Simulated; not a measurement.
# Au4Sn4Ca4, r2SCAN: a self-consistent calculation at fixed positions

Program: an electronic-structure code (development build), plane waves with its own PAW datasets. The cell is a slab in vacuum. It was generated, and needn't be a real material.

## Input

Lengths are in Å, energies in eV and positions fractional. Keys for the starting density, mixing and convergence are left out.

```yaml
crystal:
  lattice:
    - [5.750474, 0.0, 0.0]
    - [-1.345462, -5.589126, 0.0]
    - [0.0, 0.0, 19.354653]
  atoms:
    - { symbol: Au, position: [0.867088, 0.598583, 0.026942] }
    - { symbol: Au, position: [0.617461, 0.803244, 0.215449] }
    - { symbol: Au, position: [0.408135, 0.0947, 0.032617] }
    - { symbol: Au, position: [0.186098, 0.410058, 0.224646] }
    - { symbol: Sn, position: [0.163894, 0.438628, 0.096467] }
    - { symbol: Sn, position: [0.999366, 0.699719, 0.280906] }
    - { symbol: Sn, position: [0.625057, 0.797039, 0.095038] }
    - { symbol: Sn, position: [0.347083, 0.03714, 0.28969] }
    - { symbol: Ca, position: [0.101076, 0.865886, 0.164203] }
    - { symbol: Ca, position: [0.885625, 0.119549, 0.360685] }
    - { symbol: Ca, position: [0.671891, 0.336364, 0.165988] }
    - { symbol: Ca, position: [0.440407, 0.561385, 0.373297] }
kpoints:
  mp_grid: { grid: [3, 3, 1], shift: [0.0, 0.0, 0.0] }
magnetization:
  spin_polarized: false
scf:
  occupations: { method: fermi_dirac, width: 0.0569 }
  lower_state_search: "off"
hamiltonian:
  pseudopotentials: { kind: paw }
  xc: r2scan
basis:
  ecutwfc: 500
```

## Result

- Free energy: -84093.9549 eV per cell, -7007.8296 eV per atom (its zero depends on the PAW datasets)
- Energy extrapolated to zero smearing: -84093.9386 eV per cell
- Valence electrons: 172
- k-points at the start of the run: 5
- Spin: not polarised

Electrons near each atom are the smooth valence density's integral over a sphere (radii in Å: Au 1.40, Sn 1.40, Ca 1.40). The spheres may overlap, only waves up to 11 Å⁻¹ are summed, and the values aren't ionic charges.

| Atom | Electrons |
|---|---|
| Au 1 | 18.01 |
| Au 2 | 18.24 |
| Au 3 | 17.80 |
| Au 4 | 18.20 |
| Sn 5 | 12.54 |
| Sn 6 | 12.82 |
| Sn 7 | 12.79 |
| Sn 8 | 12.62 |
| Ca 9 | 8.83 |
| Ca 10 | 8.38 |
| Ca 11 | 8.54 |
| Ca 12 | 8.34 |

Long-wave Fourier components of the smooth valence density, as its integral over the cell times exp(-iG·r), in electrons:

| h k l | d, Å | Re | Im |
|---|---|---|---|
| 0 0 1 | 19.355 | 57.5 | -118 |
| 0 0 2 | 9.677 | -25.1 | -37.6 |
| 0 0 3 | 6.452 | 16.7 | -4.32 |
| 1 0 0 | 5.591 | -4.35 | -7.57 |
| 0 1 0 | 5.589 | -8.14 | 19.0 |
| 1 0 1 | 5.371 | -14.1 | 4.91 |
| 1 0 -1 | 5.371 | 6.19 | 2.86 |
| 0 1 1 | 5.370 | 8.40 | 11.7 |
| 0 1 -1 | 5.370 | -22.1 | 2.93 |
| 1 0 2 | 4.841 | -2.18 | 16.8 |
| 1 0 -2 | 4.841 | -7.84 | 8.60 |
| 0 1 2 | 4.840 | 5.64 | 0.28 |
| 0 1 -2 | 4.840 | -10.0 | -17.5 |
| 0 0 4 | 4.839 | 20.2 | -22.4 |

This state isn't known to be the ground state.
